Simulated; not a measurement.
# I2Br2Se4Mn2, HSE06: a self-consistent calculation at fixed positions

Program: an electronic-structure code (development build), plane waves with its own PAW datasets. The cell is a known structure type with other elements put in, at an estimated volume. It was generated, and needn't be a real material.

## Input

Lengths are in Å, energies in eV and positions fractional. Keys for the starting density, mixing and convergence are left out.

```yaml
crystal:
  lattice:
    - [0.0, 4.02384, 0.0]
    - [6.6396, -2.01192, 0.0]
    - [0.223301, 0.0, -10.072331]
  atoms:
    - { symbol: I, position: [0.36336, 0.72672, 0.9229] }
    - { symbol: I, position: [0.63664, 0.27328, 0.0771] }
    - { symbol: Br, position: [0.29385, 0.5877, 0.31524] }
    - { symbol: Br, position: [0.70615, 0.4123, 0.68476] }
    - { symbol: Se, position: [0.07442, 0.14884, 0.74199] }
    - { symbol: Se, position: [0.92558, 0.85116, 0.25801] }
    - { symbol: Se, position: [0.3611, 0.7222, 0.55477] }
    - { symbol: Se, position: [0.6389, 0.2778, 0.44523] }
    - { symbol: Mn, position: [0.0, 0.0, 0.5] }
    - { symbol: Mn, position: [0.0, 0.0, 0.0] }
kpoints:
  mp_grid: { grid: [4, 2, 1], shift: [0, 0, 0] }
magnetization:
  spin_polarized: false
scf:
  occupations: { method: fermi_dirac }
hamiltonian:
  pseudopotentials: { kind: paw }
  xc: hse06
basis:
  ecutwfc: 420
```

## Result

The hybrid ran on the mesh above. Its free energy and density were then corrected to a 5×3×2 mesh, by adding the change that a PBE run showed between the two meshes.

- Free energy: -50274.5253 eV per cell, -5027.4525 eV per atom (its zero depends on the PAW datasets)
- Valence electrons: 142
- k-points at the start of the run: 6
- Spin: not polarised

Electrons near each atom are the smooth valence density's integral over a sphere (radii in Å: I 1.40, Br 1.40, Se 1.40, Mn 1.40). The spheres may overlap, only waves up to 11 Å⁻¹ are summed, and the values aren't ionic charges.

| Atom | Electrons |
|---|---|
| I 1 | 15.08 |
| I 2 | 15.08 |
| Br 3 | 5.98 |
| Br 4 | 5.98 |
| Se 5 | 14.74 |
| Se 6 | 14.74 |
| Se 7 | 14.74 |
| Se 8 | 14.74 |
| Mn 9 | 14.00 |
| Mn 10 | 13.99 |

Long-wave Fourier components of the smooth valence density, as its integral over the cell times exp(-iG·r), in electrons:

| h k l | d, Å | Re | Im |
|---|---|---|---|
| 0 0 1 | 10.072 | -7.07 | 0.00 |
| 0 1 0 | 6.638 | 25.4 | 0.00 |
| 0 1 1 | 5.600 | 8.65 | 0.00 |
| 0 1 -1 | 5.487 | -1.45 | 0.00 |
| 0 0 2 | 5.036 | 28.7 | 0.00 |
| 0 1 2 | 4.056 | -1.27 | 0.00 |
| 0 1 -2 | 3.970 | 18.0 | 0.00 |
| 1 0 0 | 3.851 | 11.7 | 0.00 |
| 1 -1 0 | 3.851 | 11.7 | 0.00 |
| 1 0 1 | 3.605 | 19.4 | 0.00 |
| 1 -1 -1 | 3.605 | 19.4 | 0.00 |
| 1 0 -1 | 3.589 | -18.0 | 0.00 |
| 1 -1 1 | 3.589 | -18.0 | 0.00 |
| 0 0 3 | 3.357 | 0.38 | 0.00 |

This state isn't known to be the ground state.
